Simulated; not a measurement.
# ZrB, a composed functional: a self-consistent calculation at fixed positions

Program: an electronic-structure code (development build), plane waves with its own PAW datasets. The cell is a crystal's, with a point defect. It was generated, and needn't be a real material.

## Input

Lengths are in Å, energies in eV and positions fractional. Keys for the starting density, mixing and convergence are left out.

```yaml
crystal:
  lattice:
    - [0.002771, 2.4039, 2.57889]
    - [2.524416, -0.026499, 2.60816]
    - [2.448205, 2.356959, 0.049711]
  atoms:
    - { symbol: Zr, position: [0.96677, 0.995322, 0.030962] }
    - { symbol: B, position: [0.574005, 0.443251, 0.570782] }
kpoints:
  mp_grid: { grid: [6, 6, 6], shift: [0.5, 0.0, 0.5] }
magnetization:
  spin_polarized: false
scf:
  occupations: { method: fermi_dirac, width: 0.0113 }
  lower_state_search: "off"
hamiltonian:
  pseudopotentials: { kind: paw }
  xc:
    exchange: { pbe: { weight: 1.0, kappa: 0.846, mu: 0.121 } }
    correlation: pbe
basis:
  ecutwfc: 420
```

## Result

- Free energy: -4271.7655 eV per cell, -2135.8827 eV per atom (its zero depends on the PAW datasets)
- Energy extrapolated to zero smearing: -4271.7652 eV per cell
- Valence electrons: 15
- k-points at the start of the run: 108
- Spin: not polarised

Electrons near each atom are the smooth valence density's integral over a sphere (radii in Å: Zr 1.40, B 1.15). The spheres may overlap, only waves up to 11 Å⁻¹ are summed, and the values aren't ionic charges.

| Atom | Electrons |
|---|---|
| Zr 1 | 10.23 |
| B 2 | 2.85 |

Long-wave Fourier components of the smooth valence density, as its integral over the cell times exp(-iG·r), in electrons:

| h k l | d, Å | Re | Im |
|---|---|---|---|
| 0 1 0 | 2.913 | 4.46 | -0.33 |
| 1 0 0 | 2.871 | 4.33 | 1.79 |
| 1 1 1 | 2.869 | 4.50 | 0.97 |
| 0 0 1 | 2.796 | 4.20 | -0.49 |
| 1 1 0 | 2.568 | 5.73 | 1.00 |
| 0 1 1 | 2.483 | 5.46 | -0.83 |
| 1 0 1 | 2.393 | 4.69 | -0.72 |
| 1 2 1 | 1.814 | 2.83 | 0.15 |
| 2 1 1 | 1.758 | 2.35 | 0.36 |
| 1 0 -1 | 1.758 | 2.44 | 0.93 |
| 1 -1 0 | 1.750 | 2.38 | 0.23 |
| 0 1 -1 | 1.743 | 2.33 | 0.70 |
| 1 1 2 | 1.698 | 2.16 | -0.49 |
| 1 2 0 | 1.547 | 1.54 | 0.41 |

This state isn't known to be the ground state.
